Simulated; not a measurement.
# PdPtF6, r2SCAN with spin-orbit coupling: a self-consistent calculation at fixed positions

Program: an electronic-structure code (development build), plane waves with its own PAW datasets. The cell matches entry 1538920 of the Crystallography Open Database, at 1.000 times its volume per atom.

## Input

Lengths are in Å, energies in eV and positions fractional. Keys for the starting density, mixing and convergence are left out.

```yaml
crystal:
  lattice:
    - [5.038101, 0.0, 0.0]
    - [-2.51905, 4.363127, 0.0]
    - [0.0, -2.908748, 4.772095]
  atoms:
    - { symbol: Pd, position: [0.0, 0.0, 0.0], spin: 1, spin_axis: [0.0, -0.52047, 0.85388] }
    - { symbol: Pt, position: [0.5, 0.0, 0.5] }
    - { symbol: F, position: [0.2743, 0.1651, 0.7361] }
    - { symbol: F, position: [0.571, 0.8453, 0.7361] }
    - { symbol: F, position: [0.8908, 0.4618, 0.7361] }
    - { symbol: F, position: [0.7257, 0.8349, 0.2639] }
    - { symbol: F, position: [0.429, 0.1547, 0.2639] }
    - { symbol: F, position: [0.1092, 0.5382, 0.2639] }
kpoints:
  mp_grid: { grid: [4, 5, 4], shift: [0.5, 0.0, 0.5] }
magnetization:
  noncollinear: true
  spin_orbit: true
scf:
  occupations: { method: fermi_dirac }
hamiltonian:
  pseudopotentials: { kind: paw_fr }
  xc: r2scan
basis:
  ecutwfc: 500
```

## Result

- Free energy: -24343.5547 eV per cell, -3042.9443 eV per atom (its zero depends on the PAW datasets)
- Energy extrapolated to zero smearing: -24343.5545 eV per cell
- Valence electrons: 78
- k-points at the start of the run: 40
- Spin: spinor wavefunctions
- Total spin moment of the cell: about (0.0, -1.0, 1.7) μB

Electrons near each atom are the smooth valence density's integral over a sphere (radii in Å: Pd 1.40, Pt 1.40, F 0.96). The spheres may overlap, only waves up to 11 Å⁻¹ are summed, and the values aren't ionic charges. The spin moments are the program's own, under a smooth weight round each atom that overlaps its neighbours', so an atom can show some of a neighbour's spin and they needn't add up to the total.

| Atom | Electrons | Spin moment (x, y, z), μB |
|---|---|---|
| Pd 1 | 16.81 | 0.00, -0.72, 1.18 |
| Pt 2 | 17.71 | -0.02, -0.04, 0.07 |
| F 3 | 6.75 | 0.00, -0.05, 0.09 |
| F 4 | 6.75 | -0.01, -0.06, 0.09 |
| F 5 | 6.75 | 0.00, -0.06, 0.09 |
| F 6 | 6.75 | 0.00, -0.05, 0.09 |
| F 7 | 6.75 | -0.01, -0.06, 0.09 |
| F 8 | 6.75 | 0.00, -0.06, 0.09 |

Long-wave Fourier components of the smooth valence density, as its integral over the cell times exp(-iG·r), in electrons:

| h k l | d, Å | Re | Im |
|---|---|---|---|
| 0 0 1 | 4.772 | -2.80 | 0.00 |
| 0 1 -1 | 4.174 | -2.80 | 0.00 |
| 1 0 0 | 4.174 | -2.80 | 0.00 |
| 1 -1 0 | 4.174 | -2.80 | 0.00 |
| 0 1 0 | 3.726 | 26.7 | 0.00 |
| 1 0 -1 | 3.726 | 26.7 | 0.00 |
| 1 -1 1 | 3.726 | 26.7 | 0.00 |
| 1 0 1 | 2.767 | 20.0 | 0.00 |
| 1 -1 -1 | 2.767 | 20.0 | 0.00 |
| 0 1 -2 | 2.767 | 20.0 | 0.00 |
| 1 1 -1 | 2.519 | 4.56 | 0.00 |
| 1 -2 1 | 2.519 | 4.56 | 0.00 |
| 2 -1 0 | 2.519 | 4.56 | 0.00 |
| 0 1 1 | 2.394 | 3.54 | 0.00 |

This state isn't known to be the ground state.
